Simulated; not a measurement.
# Se4TiZr, a composed functional: a self-consistent calculation at fixed positions

Program: an electronic-structure code (development build), plane waves with its own PAW datasets. The cell is strained, with displaced atoms. It was generated, and needn't be a real material.

## Input

Lengths are in Å, energies in eV and positions fractional. Keys for the starting density, mixing and convergence are left out.

```yaml
crystal:
  lattice:
    - [6.104101, 0.006407, 0.160653]
    - [0.003854, 3.891085, -0.002831]
    - [0.163287, -0.004785, 6.327797]
  atoms:
    - { symbol: Se, position: [0.294111, 0.034926, 0.305474] }
    - { symbol: Se, position: [0.750119, 0.017727, 0.65243] }
    - { symbol: Ti, position: [0.977846, 0.071303, 0.961455] }
    - { symbol: Se, position: [0.212878, 0.446269, 0.846874] }
    - { symbol: Se, position: [0.743124, 0.564136, 0.195043] }
    - { symbol: Zr, position: [0.952645, 0.515868, 0.476674] }
kpoints:
  mp_grid: { grid: [3, 5, 3], shift: [0.0, 0.0, 0.5] }
magnetization:
  spin_polarized: false
scf:
  occupations: { method: fermi_dirac }
hamiltonian:
  pseudopotentials: { kind: paw }
  xc: { exchange: { rpw86: 0.23, rpbe: 0.77 }, correlation: lyp }
basis:
  ecutwfc: 420
```

## Result

- Free energy: -28635.3841 eV per cell, -4772.5640 eV per atom (its zero depends on the PAW datasets)
- Energy extrapolated to zero smearing: -28635.3715 eV per cell
- Valence electrons: 88
- k-points at the start of the run: 23
- Spin: not polarised

Electrons near each atom are the smooth valence density's integral over a sphere (radii in Å: Se 1.40, Ti 1.40, Zr 1.40). The spheres may overlap, only waves up to 11 Å⁻¹ are summed, and the values aren't ionic charges.

| Atom | Electrons |
|---|---|
| Se 1 | 14.88 |
| Se 2 | 15.29 |
| Ti 3 | 11.03 |
| Se 4 | 15.22 |
| Se 5 | 15.27 |
| Zr 6 | 10.25 |

Long-wave Fourier components of the smooth valence density, as its integral over the cell times exp(-iG·r), in electrons:

| h k l | d, Å | Re | Im |
|---|---|---|---|
| 0 0 1 | 6.321 | 0.20 | -2.55 |
| 1 0 0 | 6.098 | 18.2 | 5.11 |
| 1 0 1 | 4.508 | 3.97 | 0.13 |
| 1 0 -1 | 4.279 | 3.55 | -14.6 |
| 0 1 0 | 3.891 | 1.57 | -6.39 |
| 0 1 -1 | 3.316 | -14.2 | -5.59 |
| 0 1 1 | 3.311 | -0.07 | -0.43 |
| 1 1 0 | 3.283 | -13.5 | -3.56 |
| 1 -1 0 | 3.277 | 4.75 | 2.83 |
| 0 0 2 | 3.161 | -12.5 | 5.37 |
| 2 0 0 | 3.049 | -29.2 | 5.36 |
| 1 1 1 | 2.946 | -25.7 | 4.87 |
| 1 -1 1 | 2.945 | -24.2 | 4.85 |
| 1 1 -1 | 2.882 | 42.0 | -9.14 |

This state isn't known to be the ground state.
